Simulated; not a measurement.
# N2Al2Pb, PBE0: a self-consistent calculation at fixed positions

Program: an electronic-structure code (development build), plane waves with its own PAW datasets. The cell is a crystal's, with a point defect. It was generated, and needn't be a real material.

## Input

Lengths are in Å, energies in eV and positions fractional. Keys for the starting density, mixing and convergence are left out.

```yaml
crystal:
  lattice:
    - [1.906881, 3.306985, 0.005647]
    - [-1.923261, 3.316442, 0.001237]
    - [0.007078, 0.006379, 6.13882]
  atoms:
    - { symbol: "N", position: [0.714885, 0.656932, 0.361571] }
    - { symbol: "N", position: [0.316329, 0.338853, 0.892403] }
    - { symbol: Al, position: [0.634779, 0.672581, 0.993327] }
    - { symbol: Al, position: [0.314754, 0.352717, 0.488547] }
    - { symbol: Pb, position: [0.174436, 0.86661, 0.263704] }
kpoints:
  mp_grid: { grid: [3, 3, 2], shift: [0, 0, 0] }
magnetization:
  spin_polarized: false
scf:
  occupations: { method: fermi_dirac, width: 0.0174 }
hamiltonian:
  pseudopotentials: { kind: paw }
  xc: pbe0
basis:
  ecutwfc: 420
```

## Result

The hybrid ran on the mesh above. Its free energy and density were then corrected to a 5×5×3 mesh, by adding the change that a PBE run showed between the two meshes.

- Free energy: -13741.7147 eV per cell, -2748.3429 eV per atom (its zero depends on the PAW datasets)
- Valence electrons: 30
- k-points at the start of the run: 10
- Spin: not polarised

Electrons near each atom are the smooth valence density's integral over a sphere (radii in Å: N 1.02, Al 1.40, Pb 1.40). The spheres may overlap, only waves up to 11 Å⁻¹ are summed, and the values aren't ionic charges.

| Atom | Electrons |
|---|---|
| N 1 | 4.97 |
| N 2 | 4.55 |
| Al 3 | 2.19 |
| Al 4 | 2.34 |
| Pb 5 | 12.95 |

Long-wave Fourier components of the smooth valence density, as its integral over the cell times exp(-iG·r), in electrons:

| h k l | d, Å | Re | Im |
|---|---|---|---|
| 0 0 1 | 6.139 | -0.32 | -12.4 |
| 0 1 0 | 3.323 | 0.88 | 6.09 |
| 1 1 0 | 3.312 | 2.89 | -1.69 |
| 1 0 0 | 3.309 | 0.88 | -7.35 |
| 0 0 2 | 3.069 | -6.42 | 8.26 |
| 0 1 -1 | 2.923 | -9.70 | 0.64 |
| 0 1 1 | 2.921 | 8.83 | -8.38 |
| 1 1 1 | 2.917 | -5.82 | -3.21 |
| 1 0 1 | 2.916 | -3.09 | -7.01 |
| 1 1 -1 | 2.912 | 4.95 | 9.56 |
| 1 0 -1 | 2.909 | 1.11 | 0.21 |
| 0 1 -2 | 2.256 | -2.87 | -2.41 |
| 1 0 2 | 2.254 | -1.90 | 2.55 |
| 0 1 2 | 2.254 | -4.10 | -6.65 |

This state isn't known to be the ground state.
